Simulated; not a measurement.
# KAuSn3, a composed functional: a self-consistent calculation at fixed positions

Program: an electronic-structure code (development build), plane waves with its own PAW datasets. The cell is a known structure type with other elements put in, at an estimated volume, with no exact symmetry. It was generated, and needn't be a real material.

## Input

Lengths are in Å, energies in eV and positions fractional. Keys for the starting density, mixing and convergence are left out.

```yaml
crystal:
  lattice:
    - [-0.04399147, 4.90449982, 0.04173194]
    - [4.72981285, -0.04399147, -0.00025339]
    - [2.34319251, 2.38386302, -5.39751588]
  atoms:
    - { symbol: K, position: [0.014826, 0.026305, 0.011199] }
    - { symbol: Au, position: [0.413144, 0.356869, 0.250192] }
    - { symbol: Sn, position: [0.601557, 0.610646, 0.810213] }
    - { symbol: Sn, position: [0.259147, 0.716883, 0.517358] }
    - { symbol: Sn, position: [0.769918, 0.184016, 0.531155] }
kpoints:
  mp_grid: { grid: [4, 4, 4], shift: [0.5, 0.5, 0.0] }
magnetization:
  spin_polarized: false
scf:
  occupations: { method: fermi_dirac, width: 0.024 }
  lower_state_search: "off"
hamiltonian:
  pseudopotentials: { kind: paw }
  xc: { exchange: r2scan, correlation: pbe }
basis:
  ecutwfc: 500
```

## Result

- Free energy: -32818.8832 eV per cell, -6563.7766 eV per atom (its zero depends on the PAW datasets)
- Energy extrapolated to zero smearing: -32818.8803 eV per cell
- Valence electrons: 70
- k-points at the start of the run: 32
- Spin: not polarised

Electrons near each atom are the smooth valence density's integral over a sphere (radii in Å: K 1.40, Au 1.40, Sn 1.40). The spheres may overlap, only waves up to 11 Å⁻¹ are summed, and the values aren't ionic charges.

| Atom | Electrons |
|---|---|
| K 1 | 7.88 |
| Au 2 | 18.06 |
| Sn 3 | 12.58 |
| Sn 4 | 12.28 |
| Sn 5 | 12.33 |

Long-wave Fourier components of the smooth valence density, as its integral over the cell times exp(-iG·r), in electrons:

| h k l | d, Å | Re | Im |
|---|---|---|---|
| 0 0 1 | 5.418 | -11.3 | -2.58 |
| 1 0 0 | 4.496 | -14.3 | -2.21 |
| 1 0 1 | 4.439 | -11.9 | 6.68 |
| 0 1 0 | 4.335 | -8.94 | -5.42 |
| 0 1 1 | 4.334 | -15.9 | 2.58 |
| 1 -1 0 | 3.436 | 10.3 | 3.48 |
| 1 1 1 | 3.373 | 8.94 | -5.89 |
| 1 0 -1 | 2.932 | 13.1 | -2.19 |
| 1 -1 -1 | 2.917 | 27.5 | 0.24 |
| 1 -1 1 | 2.886 | 16.5 | -11.2 |
| 1 0 2 | 2.885 | 17.5 | -3.73 |
| 1 1 0 | 2.879 | 23.2 | 5.73 |
| 0 1 -1 | 2.871 | 14.1 | -1.04 |
| 0 1 2 | 2.870 | 12.9 | -0.49 |

This state isn't known to be the ground state.
